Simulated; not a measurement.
# Co2O4Rb2, r2SCAN: a self-consistent calculation at fixed positions

Program: an electronic-structure code (development build), plane waves with its own PAW datasets. The cell is a known structure type with other elements put in, at an estimated volume. It was generated, and needn't be a real material.

## Input

Lengths are in Å, energies in eV and positions fractional. Keys for the starting density, mixing and convergence are left out.

```yaml
crystal:
  lattice:
    - [4.77538975, 0.0, 0.0]
    - [2.38769437, -6.00420371, 0.0]
    - [0.0, 0.0, -5.42476251]
  atoms:
    - { symbol: Co, position: [0.0, 0.0, 0.75] }
    - { symbol: Co, position: [0.0, 0.0, 0.25] }
    - { symbol: O, position: [0.104, 0.792, 0.0] }
    - { symbol: O, position: [0.896, 0.208, 0.5] }
    - { symbol: O, position: [0.896, 0.208, 0.0] }
    - { symbol: O, position: [0.104, 0.792, 0.5] }
    - { symbol: Rb, position: [0.308, 0.384, 0.75] }
    - { symbol: Rb, position: [0.692, 0.616, 0.25] }
kpoints:
  mp_grid: { grid: [4, 3, 4], shift: [0.0, 0.0, 0.0] }
magnetization:
  spin_polarized: false
scf:
  occupations: { method: fermi_dirac }
  lower_state_search: "off"
hamiltonian:
  pseudopotentials: { kind: paw }
  xc: r2scan
basis:
  ecutwfc: 500
```

## Result

- Free energy: -19092.6270 eV per cell, -2386.5784 eV per atom (its zero depends on the PAW datasets)
- Energy extrapolated to zero smearing: -19092.5048 eV per cell
- Valence electrons: 76
- k-points at the start of the run: 21
- Spin: not polarised

Electrons near each atom are the smooth valence density's integral over a sphere (radii in Å: Co 1.39, O 0.95, Rb 1.40). The spheres may overlap, only waves up to 11 Å⁻¹ are summed, and the values aren't ionic charges.

| Atom | Electrons |
|---|---|
| Co 1 | 17.74 |
| Co 2 | 17.74 |
| O 3 | 5.65 |
| O 4 | 5.65 |
| O 5 | 5.65 |
| O 6 | 5.65 |
| Rb 7 | 7.51 |
| Rb 8 | 7.51 |

Long-wave Fourier components of the smooth valence density, as the integral over the cell of the density times exp(-iG·r), in electrons:

| h k l | d, Å | Re | Im |
|---|---|---|---|
| 0 1 0 | 6.004 | 26.2 | 0.00 |
| 1 1 0 | 4.437 | 41.6 | 0.00 |
| 1 0 0 | 4.437 | 41.6 | 0.00 |
| 0 1 1 | 4.025 | 7.55 | 0.00 |
| 0 1 -1 | 4.025 | -7.55 | 0.00 |
| 1 1 1 | 3.435 | -9.18 | 0.00 |
| 1 1 -1 | 3.435 | 9.18 | 0.00 |
| 1 0 1 | 3.435 | 9.18 | 0.00 |
| 1 0 -1 | 3.435 | -9.18 | 0.00 |
| 1 2 0 | 3.068 | 25.7 | 0.00 |
| 1 -1 0 | 3.068 | 25.7 | 0.00 |
| 0 2 0 | 3.002 | 10.2 | 0.00 |
| 0 0 2 | 2.712 | -14.2 | 0.00 |
| 1 2 1 | 2.670 | 3.28 | 0.00 |

This state isn't known to be the ground state. Spin polarisation was switched off, and a magnetic state may lie much lower.
